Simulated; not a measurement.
# WCl6, a composed functional: a self-consistent calculation at fixed positions

Program: an electronic-structure code (development build), plane waves with its own PAW datasets. The cell is strained, with displaced atoms. It was generated, and needn't be a real material.

## Input

Lengths are in Å, energies in eV and positions fractional. Keys for the starting density, mixing and convergence are left out.

```yaml
crystal:
  lattice:
    - [3.070359, 5.331375, -0.060349]
    - [-3.154307, 5.379843, -0.01663]
    - [-3.166252, 1.768844, 5.617054]
  atoms:
    - { symbol: W, position: [0.030075, 0.953023, 0.023061] }
    - { symbol: Cl, position: [0.38385, 0.827939, 0.254739] }
    - { symbol: Cl, position: [0.772371, 0.167973, 0.226606] }
    - { symbol: Cl, position: [0.089706, 0.54252, 0.235056] }
    - { symbol: Cl, position: [0.62112, 0.157385, 0.755412] }
    - { symbol: Cl, position: [0.197235, 0.862864, 0.773348] }
    - { symbol: Cl, position: [0.908341, 0.464066, 0.766489] }
kpoints:
  mp_grid: { grid: [4, 4, 3], shift: [0.5, 0.0, 0.0] }
magnetization:
  spin_polarized: false
scf:
  occupations: { method: fermi_dirac, width: 0.1081 }
  lower_state_search: "off"
hamiltonian:
  pseudopotentials: { kind: paw }
  xc: { exchange: rpw86, correlation: pbe }
basis:
  ecutwfc: 420
```

## Result

- Free energy: -17033.4840 eV per cell, -2433.3549 eV per atom (its zero depends on the PAW datasets)
- Energy extrapolated to zero smearing: -17033.4816 eV per cell
- Valence electrons: 56
- k-points at the start of the run: 24
- Spin: not polarised

Electrons near each atom are the smooth valence density's integral over a sphere (radii in Å: W 1.40, Cl 1.28). The spheres may overlap, only waves up to 11 Å⁻¹ are summed, and the values aren't ionic charges.

| Atom | Electrons |
|---|---|
| W 1 | 12.79 |
| Cl 2 | 6.27 |
| Cl 3 | 6.19 |
| Cl 4 | 6.37 |
| Cl 5 | 6.21 |
| Cl 6 | 6.34 |
| Cl 7 | 6.19 |

Long-wave Fourier components of the smooth valence density, as its integral over the cell times exp(-iG·r), in electrons:

| h k l | d, Å | Re | Im |
|---|---|---|---|
| 0 0 1 | 5.607 | 13.9 | -1.43 |
| 0 1 1 | 5.165 | 13.7 | 2.28 |
| 1 1 0 | 5.124 | 15.5 | 1.34 |
| 1 0 0 | 5.065 | 14.1 | -1.31 |
| 1 0 -1 | 4.551 | 13.8 | -1.23 |
| 0 1 0 | 4.544 | 10.7 | 2.64 |
| 1 1 1 | 4.487 | 11.7 | -0.74 |
| 1 1 -1 | 3.331 | 7.27 | 2.69 |
| 0 1 2 | 3.330 | 5.53 | 0.63 |
| 1 0 1 | 3.274 | 6.14 | -1.64 |
| 1 2 1 | 3.118 | -4.19 | 2.46 |
| 1 -1 -1 | 3.112 | -4.07 | -3.74 |
| 2 1 0 | 3.076 | -0.86 | -0.86 |
| 1 0 -2 | 2.873 | 3.52 | 0.46 |

This state isn't known to be the ground state.
